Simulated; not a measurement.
# HgC4F6, r2SCAN: a self-consistent calculation at fixed positions

Program: an electronic-structure code (development build), plane waves with its own PAW datasets. The cell is strained, with displaced atoms. It was generated, and needn't be a real material.

## Input

Lengths are in Å, energies in eV and positions fractional. Keys for the starting density, mixing and convergence are left out.

```yaml
crystal:
  lattice:
    - [4.94524, -0.005783, 0.004457]
    - [-1.69419, 5.470376, -0.04662]
    - [-2.103097, -2.375968, 5.598542]
  atoms:
    - { symbol: Hg, position: [0.990211, 0.986643, 0.006966] }
    - { symbol: C, position: [0.23045, 0.145902, 0.828033] }
    - { symbol: C, position: [0.791065, 0.858925, 0.179555] }
    - { symbol: F, position: [0.389263, 0.047564, 0.761502] }
    - { symbol: F, position: [0.627499, 0.991668, 0.251238] }
    - { symbol: C, position: [0.155024, 0.305659, 0.722318] }
    - { symbol: C, position: [0.817518, 0.679373, 0.265087] }
    - { symbol: F, position: [0.320056, 0.437127, 0.620882] }
    - { symbol: F, position: [0.674035, 0.590632, 0.405421] }
    - { symbol: F, position: [0.029362, 0.429422, 0.78374] }
    - { symbol: F, position: [0.989372, 0.545272, 0.231321] }
kpoints:
  mp_grid: { grid: [4, 4, 3], shift: [0.0, 0.5, 0.5] }
magnetization:
  spin_polarized: false
scf:
  occupations: { method: fermi_dirac }
  lower_state_search: "off"
hamiltonian:
  pseudopotentials: { kind: paw }
  xc: r2scan
basis:
  ecutwfc: 500
```

## Result

- Free energy: -19682.7013 eV per cell, -1789.3365 eV per atom (its zero depends on the PAW datasets)
- Energy extrapolated to zero smearing: -19682.7013 eV per cell
- Valence electrons: 78
- k-points at the start of the run: 24
- Spin: not polarised

Electrons near each atom are the smooth valence density's integral over a sphere (radii in Å: Hg 1.40, C 1.06, F 0.96). The spheres may overlap, only waves up to 11 Å⁻¹ are summed, and the values aren't ionic charges.

| Atom | Electrons |
|---|---|
| Hg 1 | 19.02 |
| C 2 | 5.48 |
| C 3 | 5.02 |
| F 4 | 7.05 |
| F 5 | 6.84 |
| C 6 | 6.26 |
| C 7 | 5.13 |
| F 8 | 6.84 |
| F 9 | 6.77 |
| F 10 | 7.14 |
| F 11 | 6.86 |

Long-wave Fourier components of the smooth valence density, as its integral over the cell times exp(-iG·r), in electrons:

| h k l | d, Å | Re | Im |
|---|---|---|---|
| 0 0 1 | 5.581 | 11.7 | -0.13 |
| 0 1 0 | 5.016 | 7.50 | -0.32 |
| 0 1 -1 | 4.801 | 5.19 | 1.31 |
| 1 0 -1 | 4.445 | -5.33 | 1.44 |
| 1 0 0 | 4.245 | 17.0 | 0.73 |
| 1 -1 0 | 4.231 | 16.2 | 1.56 |
| 1 -1 -1 | 3.548 | 8.96 | -1.76 |
| 1 -1 1 | 3.219 | 4.17 | -0.18 |
| 0 1 1 | 3.157 | 37.0 | -1.44 |
| 1 1 -1 | 3.142 | 4.58 | 3.37 |
| 1 0 -2 | 3.016 | 12.2 | 3.33 |
| 0 1 -2 | 2.998 | 10.4 | 4.03 |
| 1 0 1 | 2.833 | 38.2 | -1.30 |
| 0 0 2 | 2.790 | -12.2 | 0.14 |

This state isn't known to be the ground state.
